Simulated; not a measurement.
# In2V4O8, PBE +U: a self-consistent calculation at fixed positions

Program: an electronic-structure code (development build), plane waves with its own PAW datasets. The cell is a known structure type with other elements put in, at an estimated volume. It was generated, and needn't be a real material.

## Input

Lengths are in Å, energies in eV and positions fractional. Keys for the starting density, mixing and convergence are left out.

```yaml
crystal:
  lattice:
    - [0.0, 4.34469358, 4.34469358]
    - [4.34469358, 0.0, 4.34469358]
    - [4.34469358, 4.34469358, 0.0]
  atoms:
    - { symbol: In, position: [0.0, 0.0, 0.0] }
    - { symbol: In, position: [0.25, 0.25, 0.25] }
    - { symbol: V, position: [0.625, 0.625, 0.625] }
    - { symbol: V, position: [0.125, 0.625, 0.625] }
    - { symbol: V, position: [0.625, 0.625, 0.125] }
    - { symbol: V, position: [0.625, 0.125, 0.625] }
    - { symbol: O, position: [0.376, 0.376, 0.376] }
    - { symbol: O, position: [0.378, 0.874, 0.874] }
    - { symbol: O, position: [0.376, 0.376, 0.872] }
    - { symbol: O, position: [0.874, 0.378, 0.874] }
    - { symbol: O, position: [0.872, 0.376, 0.376] }
    - { symbol: O, position: [0.874, 0.874, 0.874] }
    - { symbol: O, position: [0.376, 0.872, 0.376] }
    - { symbol: O, position: [0.874, 0.874, 0.378] }
kpoints:
  mp_grid: { grid: [4, 4, 4], shift: [0.0, 0.0, 0.0] }
magnetization:
  spin_polarized: true
scf:
  occupations: { method: fermi_dirac }
hamiltonian:
  pseudopotentials: { kind: paw }
  xc: pbe
  hubbard:
    projectors: all-electron-ortho-atomic
    sites: [{ species: V, l: d, u: 5.44, j: 0.67 }]
basis:
  ecutwfc: 420
```

## Result

- Free energy: -27378.7075 eV per cell, -1955.6220 eV per atom (its zero depends on the PAW datasets)
- Energy extrapolated to zero smearing: -27378.7071 eV per cell
- Valence electrons: 126
- k-points at the start of the run: 36 (the crystal's symmetry wasn't imposed)
- Spin: collinear
- Total spin moment of the cell: about 0.0 μB

Electrons near each atom are the smooth valence density's integral over a sphere (radii in Å: In 1.40, V 1.40, O 0.95). The spheres may overlap, only waves up to 11 Å⁻¹ are summed, and the values aren't ionic charges. The spin moments are the program's own, from other spheres that don't overlap.

| Atom | Electrons | Spin moment, μB |
|---|---|---|
| In 1 | 12.62 | 0.00 |
| In 2 | 12.62 | 0.00 |
| V 3 | 11.99 | -1.64 |
| V 4 | 12.25 | -2.23 |
| V 5 | 11.99 | 1.64 |
| V 6 | 12.25 | 2.23 |
| O 7 | 5.79 | -0.01 |
| O 8 | 5.79 | 0.00 |
| O 9 | 5.79 | 0.01 |
| O 10 | 5.79 | 0.00 |
| O 11 | 5.79 | 0.00 |
| O 12 | 5.79 | -0.01 |
| O 13 | 5.79 | 0.00 |
| O 14 | 5.79 | 0.01 |

Long-wave Fourier components of the smooth valence density, as its integral over the cell times exp(-iG·r), in electrons:

| h k l | d, Å | Re | Im |
|---|---|---|---|
| 0 0 1 | 5.017 | -5.28 | 5.28 |
| 0 1 0 | 5.017 | -5.05 | 5.05 |
| 1 0 0 | 5.017 | -5.05 | 5.05 |
| 1 1 1 | 5.017 | -5.28 | -5.28 |
| 1 1 0 | 4.345 | 0.00 | 0.48 |
| 1 2 1 | 3.072 | 15.3 | 0.00 |
| 2 1 1 | 3.072 | 15.2 | 0.00 |
| 0 1 -1 | 3.072 | 15.2 | 0.00 |
| 1 0 -1 | 3.072 | 15.3 | 0.00 |
| 1 1 2 | 3.072 | 15.8 | 0.00 |
| 1 -1 0 | 3.072 | 15.0 | 0.00 |
| 0 1 2 | 2.620 | 17.0 | 17.0 |
| 0 2 1 | 2.620 | 17.3 | 17.3 |
| 1 0 2 | 2.620 | 17.1 | 17.1 |

This state isn't known to be the ground state.
